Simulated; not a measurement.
# Cs4B2As4, PBE: a self-consistent calculation at fixed positions

Program: an electronic-structure code (development build), plane waves with its own PAW datasets. The cell is a known structure type with other elements put in, at an estimated volume. It was generated, and needn't be a real material.

## Input

Lengths are in Å, energies in eV and positions fractional. Keys for the starting density, mixing and convergence are left out.

```yaml
crystal:
  lattice:
    - [0.0, 0.0, 6.324536]
    - [7.105252, -3.72921, 3.162268]
    - [7.105252, 3.72921, -3.162268]
  atoms:
    - { symbol: Cs, position: [0.3356, 0.0173, 0.6885] }
    - { symbol: Cs, position: [0.6644, 0.9827, 0.3115] }
    - { symbol: Cs, position: [0.1644, 0.6885, 0.0173] }
    - { symbol: Cs, position: [0.8356, 0.3115, 0.9827] }
    - { symbol: B, position: [0.25, 0.5, 0.5] }
    - { symbol: B, position: [0.75, 0.5, 0.5] }
    - { symbol: As, position: [0.3458, 0.7452, 0.4368] }
    - { symbol: As, position: [0.6542, 0.2548, 0.5632] }
    - { symbol: As, position: [0.1542, 0.4368, 0.7452] }
    - { symbol: As, position: [0.8458, 0.5632, 0.2548] }
kpoints:
  mp_grid: { grid: [4, 3, 3], shift: [0.0, 0.0, 0.0] }
magnetization:
  spin_polarized: false
scf:
  occupations: { method: fermi_dirac }
  lower_state_search: "off"
hamiltonian:
  pseudopotentials: { kind: paw }
  xc: pbe
basis:
  ecutwfc: 420
```

## Result

- Free energy: -42419.7376 eV per cell, -4241.9738 eV per atom (its zero depends on the PAW datasets)
- Energy extrapolated to zero smearing: -42419.6066 eV per cell
- Valence electrons: 102
- k-points at the start of the run: 14
- Spin: not polarised

Electrons near each atom are the smooth valence density's integral over a sphere (radii in Å: Cs 1.40, B 1.15, As 1.40). The spheres may overlap, only waves up to 11 Å⁻¹ are summed, and the values aren't ionic charges.

| Atom | Electrons |
|---|---|
| Cs 1 | 6.70 |
| Cs 2 | 6.70 |
| Cs 3 | 6.70 |
| Cs 4 | 6.70 |
| B 5 | 2.39 |
| B 6 | 2.39 |
| As 7 | 13.93 |
| As 8 | 13.93 |
| As 9 | 13.93 |
| As 10 | 13.93 |

Long-wave Fourier components of the smooth valence density, as its integral over the cell times exp(-iG·r), in electrons:

| h k l | d, Å | Re | Im |
|---|---|---|---|
| 0 1 1 | 7.105 | 20.5 | 0.00 |
| 0 1 0 | 6.604 | -22.8 | 0.00 |
| 0 0 1 | 6.604 | -22.8 | 0.00 |
| 0 1 2 | 3.999 | -8.61 | 0.00 |
| 0 2 1 | 3.999 | -8.61 | 0.00 |
| 1 2 0 | 3.991 | 20.2 | 0.00 |
| 1 0 -2 | 3.991 | -20.2 | 0.00 |
| 1 1 1 | 3.991 | -20.2 | 0.00 |
| 1 -1 -1 | 3.991 | 20.2 | 0.00 |
| 0 1 -1 | 3.729 | -21.2 | 0.00 |
| 0 2 2 | 3.553 | -39.6 | 0.00 |
| 0 2 0 | 3.302 | -1.76 | 0.00 |
| 0 0 2 | 3.302 | -1.76 | 0.00 |
| 2 1 -1 | 3.162 | 52.3 | 0.00 |

This state isn't known to be the ground state.
